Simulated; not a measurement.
# MnO2H2, a composed functional: a self-consistent calculation at fixed positions

Program: an electronic-structure code (development build), plane waves with its own PAW datasets. The cell matches entry 1548809 of the Crystallography Open Database, at 0.969 times its volume per atom.

## Input

Lengths are in Å, energies in eV and positions fractional. Keys for the starting density, mixing and convergence are left out.

```yaml
crystal:
  lattice:
    - [3.21594978, 0.0, 0.0]
    - [-1.60797489, 2.78509168, 0.0]
    - [0.0, 0.0, 4.43306309]
  atoms:
    - { symbol: Mn, position: [0.0, 0.0, 0.0] }
    - { symbol: O, position: [0.3333, 0.6667, 0.226] }
    - { symbol: O, position: [0.6667, 0.3333, 0.774] }
    - { symbol: H, position: [0.3333, 0.6667, 0.446] }
    - { symbol: H, position: [0.6667, 0.3333, 0.554] }
kpoints:
  mp_grid: { grid: [6, 6, 4], shift: [0.0, 0.0, 0.5] }
magnetization:
  spin_polarized: false
scf:
  occupations: { method: fermi_dirac, width: 0.094 }
  lower_state_search: "off"
hamiltonian:
  pseudopotentials: { kind: paw }
  xc: { exchange: { rpw86: 0.72, pbe: 0.28 }, correlation: pbe }
basis:
  ecutwfc: 420
```

## Result

- Free energy: -5090.3549 eV per cell, -1018.0710 eV per atom (its zero depends on the PAW datasets)
- Energy extrapolated to zero smearing: -5090.2613 eV per cell
- Valence electrons: 29
- k-points at the start of the run: 42
- Spin: not polarised

Electrons near each atom are the smooth valence density's integral over a sphere (radii in Å: Mn 1.40, O 0.95, H 0.66). The spheres may overlap, only waves up to 11 Å⁻¹ are summed, and the values aren't ionic charges.

| Atom | Electrons |
|---|---|
| Mn 1 | 14.61 |
| O 2 | 5.84 |
| O 3 | 5.84 |
| H 4 | 1.04 |
| H 5 | 1.04 |

Long-wave Fourier components of the smooth valence density, as its integral over the cell times exp(-iG·r), in electrons:

| h k l | d, Å | Re | Im |
|---|---|---|---|
| 0 0 1 | 4.433 | 12.7 | 0.00 |
| 1 -1 0 | 2.785 | 5.25 | 0.00 |
| 0 1 0 | 2.785 | 5.25 | 0.00 |
| 1 0 0 | 2.785 | 5.25 | 0.00 |
| 1 -1 1 | 2.358 | 15.2 | 0.00 |
| 1 -1 -1 | 2.358 | 2.08 | 0.00 |
| 0 1 1 | 2.358 | 15.2 | 0.00 |
| 0 1 -1 | 2.358 | 2.08 | 0.00 |
| 1 0 1 | 2.358 | 2.08 | 0.00 |
| 1 0 -1 | 2.358 | 15.2 | 0.00 |
| 0 0 2 | 2.216 | 2.16 | 0.00 |
| 1 -1 2 | 1.734 | 9.37 | 0.00 |
| 1 -1 -2 | 1.734 | 7.67 | 0.00 |
| 0 1 2 | 1.734 | 9.37 | 0.00 |

This state isn't known to be the ground state.
